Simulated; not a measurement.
# Mn2Cl4, PBE +U: a self-consistent calculation at fixed positions

Program: an electronic-structure code (development build), plane waves with its own PAW datasets. The cell is a known structure type with other elements put in, at an estimated volume. It was generated, and needn't be a real material.

## Input

Lengths are in Å, energies in eV and positions fractional. Keys for the starting density, mixing and convergence are left out.

```yaml
crystal:
  lattice:
    - [3.59254027, 0.0, 0.0]
    - [-3.59253928, 6.22247114, 0.0]
    - [0.0, -2.07415374, 5.759005]
  atoms:
    - { symbol: Mn, position: [0.0, 0.0, 0.0], spin: 4.5 }
    - { symbol: Mn, position: [0.0, 0.5, 0.0], spin: 4.5 }
    - { symbol: Cl, position: [0.58673, 0.086735, 0.7602], spin: 0.0 }
    - { symbol: Cl, position: [0.58673, 0.586735, 0.7602], spin: 0.0 }
    - { symbol: Cl, position: [0.41327, 0.413265, 0.2398], spin: 0.0 }
    - { symbol: Cl, position: [0.41327, 0.913265, 0.2398], spin: 0.0 }
kpoints:
  mp_grid: { grid: [6, 3, 3], shift: [0.0, 0.0, 0.0] }
magnetization:
  spin_polarized: true
scf:
  occupations: { method: fermi_dirac, width: 0.1436 }
hamiltonian:
  pseudopotentials: { kind: paw }
  xc: pbe
  hubbard:
    projectors: all-electron-ortho-atomic
    sites: [{ species: Mn, l: d, u_eff: 6.51 }]
    double_counting: amf
basis:
  ecutwfc: 420
```

## Result

- Free energy: -12130.4882 eV per cell, -2021.7480 eV per atom (its zero depends on the PAW datasets)
- Energy extrapolated to zero smearing: -12130.4882 eV per cell
- Valence electrons: 58
- k-points at the start of the run: 28 (the crystal's symmetry wasn't imposed)
- Spin: collinear
- Total spin moment of the cell: about 2.0 μB

Electrons near each atom are the smooth valence density's integral over a sphere (radii in Å: Mn 1.40, Cl 1.28). The spheres may overlap, only waves up to 11 Å⁻¹ are summed, and the values aren't ionic charges. The spin moments are the program's own, from other spheres that don't overlap.

| Atom | Electrons | Spin moment, μB |
|---|---|---|
| Mn 1 | 14.00 | 0.86 |
| Mn 2 | 14.00 | 0.86 |
| Cl 3 | 6.30 | 0.03 |
| Cl 4 | 6.30 | 0.03 |
| Cl 5 | 6.30 | 0.03 |
| Cl 6 | 6.30 | 0.03 |

Long-wave Fourier components of the smooth valence density, as its integral over the cell times exp(-iG·r), in electrons:

| h k l | d, Å | Re | Im |
|---|---|---|---|
| 0 0 1 | 5.759 | 27.8 | 0.00 |
| 0 2 -1 | 3.062 | 8.39 | 0.00 |
| 1 0 0 | 3.062 | 8.39 | 0.00 |
| 1 -2 0 | 3.062 | 8.39 | 0.00 |
| 0 2 0 | 2.927 | 26.4 | 0.00 |
| 1 0 -1 | 2.927 | 26.4 | 0.00 |
| 1 -2 1 | 2.927 | 26.4 | 0.00 |
| 0 0 2 | 2.880 | 7.08 | 0.00 |
| 0 2 -2 | 2.525 | 12.3 | 0.00 |
| 1 0 1 | 2.525 | 12.3 | 0.00 |
| 1 -2 -1 | 2.525 | 12.3 | 0.00 |
| 0 2 1 | 2.312 | 25.2 | 0.00 |
| 1 0 -2 | 2.312 | 25.2 | 0.00 |
| 1 -2 2 | 2.312 | 25.2 | 0.00 |

This state isn't known to be the ground state.
